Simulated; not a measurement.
# S2CrCu, LDA: a self-consistent calculation at fixed positions

Program: an electronic-structure code (development build), plane waves with its own PAW datasets. The cell is strained, with displaced atoms. It was generated, and needn't be a real material.

## Input

Lengths are in Å, energies in eV and positions fractional. Keys for the starting density, mixing and convergence are left out.

```yaml
crystal:
  lattice:
    - [1.596843, 2.961891, -0.150043]
    - [-1.8103, 3.08513, -0.118678]
    - [-1.795645, 0.789995, 6.051844]
  atoms:
    - { symbol: S, position: [0.262487, 0.474551, 0.775889] }
    - { symbol: Cr, position: [0.846753, 0.270647, 0.578485] }
    - { symbol: S, position: [0.132059, 0.734638, 0.402035] }
    - { symbol: Cu, position: [0.011404, 0.990536, 0.004226] }
kpoints:
  mp_grid: { grid: [6, 6, 3], shift: [0.5, 0.5, 0.0] }
magnetization:
  spin_polarized: false
scf:
  occupations: { method: cold, width: 0.1357 }
  lower_state_search: "off"
hamiltonian:
  pseudopotentials: { kind: paw }
  xc: lda
basis:
  ecutwfc: 420
```

## Result

- Free energy: -11618.0893 eV per cell, -2904.5223 eV per atom (its zero depends on the PAW datasets)
- Energy extrapolated to zero smearing: -11618.0878 eV per cell
- Valence electrons: 45
- k-points at the start of the run: 54
- Spin: not polarised

Electrons near each atom are the smooth valence density's integral over a sphere (radii in Å: S 1.32, Cr 1.40, Cu 1.40). The spheres may overlap, only waves up to 11 Å⁻¹ are summed, and the values aren't ionic charges.

| Atom | Electrons |
|---|---|
| S 1 | 5.71 |
| Cr 2 | 14.19 |
| S 3 | 5.70 |
| Cu 4 | 18.53 |

Long-wave Fourier components of the smooth valence density, as the integral over the cell of the density times exp(-iG·r), in electrons:

| h k l | d, Å | Re | Im |
|---|---|---|---|
| 0 0 1 | 6.061 | 3.42 | 7.39 |
| 0 0 2 | 3.031 | 18.2 | -5.33 |
| 1 1 0 | 3.012 | 23.1 | -1.99 |
| 0 1 1 | 3.002 | 21.8 | 3.59 |
| 0 1 0 | 2.920 | 10.5 | -6.28 |
| 1 0 0 | 2.809 | 20.6 | 2.47 |
| 1 0 -1 | 2.790 | 10.5 | -7.52 |
| 1 1 1 | 2.781 | 8.53 | 5.86 |
| 1 1 -1 | 2.621 | 5.30 | 2.29 |
| 0 1 2 | 2.507 | 5.92 | -3.34 |
| 0 1 -1 | 2.370 | 8.78 | 8.49 |
| 1 0 1 | 2.361 | 5.79 | -4.80 |
| 1 0 -2 | 2.327 | 8.77 | 7.04 |
| 1 1 2 | 2.221 | 10.3 | -8.10 |

This state isn't known to be the ground state. Spin polarisation was switched off, and a magnetic state may lie much lower.
